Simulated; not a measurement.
# Cu2F4, PBE +U with spin-orbit coupling: a self-consistent calculation at fixed positions

Program: an electronic-structure code (development build), plane waves with its own PAW datasets. The cell is strained, with displaced atoms. It was generated, and needn't be a real material.

## Input

Lengths are in Å, energies in eV and positions fractional. Keys for the starting density, mixing and convergence are left out.

```yaml
crystal:
  lattice:
    - [4.499552, 0.045036, 0.013236]
    - [0.044546, 4.55389, -0.013295]
    - [-0.368512, -0.01344, 3.328684]
  atoms:
    - { symbol: Cu, position: [0.968421, 0.996849, 0.995869] }
    - { symbol: Cu, position: [0.493755, 0.512296, 0.519822] }
    - { symbol: F, position: [0.314934, 0.28766, 0.048895] }
    - { symbol: F, position: [0.187456, 0.800463, 0.469188] }
    - { symbol: F, position: [0.708539, 0.719084, 0.959028] }
    - { symbol: F, position: [0.798819, 0.200025, 0.574327] }
kpoints:
  mp_grid: { grid: [4, 4, 5], shift: [0.0, 0.0, 0.5] }
magnetization:
  noncollinear: true
  spin_orbit: true
scf:
  occupations: { method: gaussian, width: 0.0147 }
hamiltonian:
  pseudopotentials: { kind: paw_fr }
  xc: pbe
  hubbard:
    projectors: all-electron-ortho-atomic
    sites: [{ species: Cu, l: d, u_eff: 5.42 }]
basis:
  ecutwfc: 420
```

## Result

- Free energy: -16479.0947 eV per cell, -2746.5158 eV per atom (its zero depends on the PAW datasets)
- Energy extrapolated to zero smearing: -16479.0946 eV per cell
- Valence electrons: 66
- k-points at the start of the run: 42
- Spin: spinor wavefunctions, with every site's spin moment under 0.01 μB

Electrons near each atom are the smooth valence density's integral over a sphere (radii in Å: Cu 1.40, F 0.96). The spheres may overlap, only waves up to 11 Å⁻¹ are summed, and the values aren't ionic charges.

| Atom | Electrons |
|---|---|
| Cu 1 | 19.41 |
| Cu 2 | 18.86 |
| F 3 | 6.67 |
| F 4 | 6.70 |
| F 5 | 6.76 |
| F 6 | 6.73 |

Eigenvalues of the Hubbard occupation matrices (spin and orbital together):

- Cu 1 3d: 0.69 0.69 0.98 0.98 0.99 0.99 1.00 1.00 1.00 1.00
- Cu 2 3d: 0.74 0.74 0.98 0.98 1.00 1.00 1.00 1.00 1.00 1.00

Long-wave Fourier components of the smooth valence density, as its integral over the cell times exp(-iG·r), in electrons:

| h k l | d, Å | Re | Im |
|---|---|---|---|
| 0 1 0 | 4.553 | 1.24 | 1.63 |
| 1 0 0 | 4.473 | -0.15 | 3.04 |
| 0 0 1 | 3.330 | 0.34 | 3.46 |
| 1 1 0 | 3.222 | 31.0 | 4.06 |
| 1 -1 0 | 3.161 | 31.4 | 3.36 |
| 1 0 -1 | 2.819 | 26.9 | 4.68 |
| 0 1 -1 | 2.695 | 22.0 | -0.27 |
| 0 1 1 | 2.680 | 22.4 | -1.93 |
| 1 0 1 | 2.544 | 14.5 | 2.99 |
| 1 1 -1 | 2.416 | -18.2 | 0.41 |
| 1 -1 -1 | 2.379 | 18.0 | 0.21 |
| 0 2 0 | 2.277 | 9.46 | -1.08 |
| 2 0 0 | 2.236 | 10.1 | 6.20 |
| 1 1 1 | 2.227 | -14.4 | 6.51 |

A later search on this cell and these settings reached a state 237 meV per atom lower, so the state above isn't the ground state.
